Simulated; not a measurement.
# MnV2O6, r2SCAN +U: a self-consistent calculation at fixed positions

Program: an electronic-structure code (development build), plane waves with its own PAW datasets. The cell matches entry 2002874 of the Crystallography Open Database, at 1.035 times its volume per atom.

## Input

Lengths are in Å, energies in eV and positions fractional. Keys for the starting density, mixing and convergence are left out.

```yaml
crystal:
  lattice:
    - [4.69781729, 1.7877903, 0.0]
    - [4.69781729, -1.7877903, 0.0]
    - [2.63323558, 0.0, -6.31350433]
  atoms:
    - { symbol: Mn, position: [0.0, 0.0, 0.0] }
    - { symbol: V, position: [0.8094, 0.8094, 0.6476] }
    - { symbol: V, position: [0.1906, 0.1906, 0.3524] }
    - { symbol: O, position: [0.657, 0.657, 0.8841] }
    - { symbol: O, position: [0.343, 0.343, 0.1159] }
    - { symbol: O, position: [0.9656, 0.9656, 0.7116] }
    - { symbol: O, position: [0.0344, 0.0344, 0.2884] }
    - { symbol: O, position: [0.6939, 0.6939, 0.436] }
    - { symbol: O, position: [0.3061, 0.3061, 0.564] }
kpoints:
  mp_grid: { grid: [5, 5, 3], shift: [0.0, 0.0, 0.0] }
magnetization:
  spin_polarized: false
scf:
  occupations: { method: fermi_dirac }
  lower_state_search: "off"
hamiltonian:
  pseudopotentials: { kind: paw }
  xc: r2scan
  hubbard:
    projectors: all-electron-ortho-atomic
    sites:
      - { species: Mn, l: d, u_eff: 5.32 }
      - { species: O, l: p, u_eff: 5.59 }
basis:
  ecutwfc: 500
```

## Result

- Free energy: -13134.5664 eV per cell, -1459.3963 eV per atom (its zero depends on the PAW datasets)
- Energy extrapolated to zero smearing: -13134.4863 eV per cell
- Valence electrons: 77
- k-points at the start of the run: 24
- Spin: not polarised

Electrons near each atom are the smooth valence density's integral over a sphere (radii in Å: Mn 1.40, V 1.40, O 0.95). The spheres may overlap, only waves up to 11 Å⁻¹ are summed, and the values aren't ionic charges.

| Atom | Electrons |
|---|---|
| Mn 1 | 13.86 |
| V 2 | 13.96 |
| V 3 | 13.96 |
| O 4 | 5.77 |
| O 5 | 5.77 |
| O 6 | 5.77 |
| O 7 | 5.77 |
| O 8 | 5.84 |
| O 9 | 5.84 |

Eigenvalues of the Hubbard occupation matrices (for one spin):

- Mn 1 3d: 0.06 0.09 0.47 0.98 0.99
- O 4 2p: 0.78 0.84 0.85
- O 5 2p: 0.78 0.84 0.85
- O 6 2p: 0.79 0.81 0.85
- O 7 2p: 0.79 0.81 0.85
- O 8 2p: 0.77 0.86 0.89
- O 9 2p: 0.77 0.86 0.89

Long-wave Fourier components of the smooth valence density, as its integral over the cell times exp(-iG·r), in electrons:

| h k l | d, Å | Re | Im |
|---|---|---|---|
| 0 0 1 | 6.314 | -4.79 | 0.00 |
| 1 1 1 | 4.465 | 11.6 | 0.00 |
| 1 1 0 | 4.336 | -4.97 | 0.00 |
| 0 1 0 | 3.306 | 17.6 | 0.00 |
| 1 0 0 | 3.306 | 17.6 | 0.00 |
| 1 1 2 | 3.206 | 26.8 | 0.00 |
| 0 0 2 | 3.157 | 5.02 | 0.00 |
| 0 1 1 | 3.123 | -12.1 | 0.00 |
| 1 0 1 | 3.123 | -12.1 | 0.00 |
| 1 1 -1 | 3.066 | 28.5 | 0.00 |
| 0 1 -1 | 2.766 | 18.4 | 0.00 |
| 1 0 -1 | 2.766 | 18.4 | 0.00 |
| 0 1 2 | 2.471 | -0.10 | 0.00 |
| 1 0 2 | 2.471 | -0.10 | 0.00 |

This state isn't known to be the ground state.
